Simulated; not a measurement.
# Co2TiSn, PBE: a self-consistent calculation at fixed positions

Program: an electronic-structure code (development build), plane waves with its own PAW datasets. The cell matches entry 1525529 of the Crystallography Open Database, at 0.982 times its volume per atom.

## Input

Lengths are in Å, energies in eV and positions fractional. Keys for the starting density, mixing and convergence are left out.

```yaml
crystal:
  lattice:
    - [0.0, 3.019909, 3.019909]
    - [3.019909, 0.0, 3.019909]
    - [3.019909, 3.019909, 0.0]
  atoms:
    - { symbol: Co, position: [0.25, 0.25, 0.25] }
    - { symbol: Co, position: [0.75, 0.75, 0.75] }
    - { symbol: Ti, position: [0.5, 0.5, 0.5] }
    - { symbol: Sn, position: [0.0, 0.0, 0.0] }
kpoints:
  mp_grid: { grid: [5, 5, 5], shift: [0.0, 0.0, 0.0] }
magnetization:
  spin_polarized: false
scf:
  occupations: { method: fermi_dirac }
  lower_state_search: "off"
hamiltonian:
  pseudopotentials: { kind: paw }
  xc: pbe
basis:
  ecutwfc: 420
```

## Result

- Free energy: -18777.4901 eV per cell, -4694.3725 eV per atom (its zero depends on the PAW datasets)
- Energy extrapolated to zero smearing: -18777.4046 eV per cell
- Valence electrons: 60
- k-points at the start of the run: 10
- Spin: not polarised

Electrons near each atom are the smooth valence density's integral over a sphere (radii in Å: Co 1.39, Ti 1.40, Sn 1.40). The spheres may overlap, only waves up to 11 Å⁻¹ are summed, and the values aren't ionic charges.

| Atom | Electrons |
|---|---|
| Co 1 | 16.92 |
| Co 2 | 16.92 |
| Ti 3 | 11.15 |
| Sn 4 | 12.72 |

Long-wave Fourier components of the smooth valence density, as its integral over the cell times exp(-iG·r), in electrons:

| h k l | d, Å | Re | Im |
|---|---|---|---|
| 0 0 1 | 3.487 | 1.05 | 0.00 |
| 0 1 0 | 3.487 | 1.05 | 0.00 |
| 1 0 0 | 3.487 | 1.05 | 0.00 |
| 1 1 1 | 3.487 | 1.05 | 0.00 |
| 0 1 1 | 3.020 | -9.86 | 0.00 |
| 1 0 1 | 3.020 | -9.86 | 0.00 |
| 1 1 0 | 3.020 | -9.86 | 0.00 |
| 1 2 1 | 2.135 | 31.1 | 0.00 |
| 2 1 1 | 2.135 | 31.1 | 0.00 |
| 0 1 -1 | 2.135 | 31.1 | 0.00 |
| 1 0 -1 | 2.135 | 31.1 | 0.00 |
| 1 1 2 | 2.135 | 31.1 | 0.00 |
| 1 -1 0 | 2.135 | 31.1 | 0.00 |
| 0 1 2 | 1.821 | 0.36 | 0.00 |

This state isn't known to be the ground state.
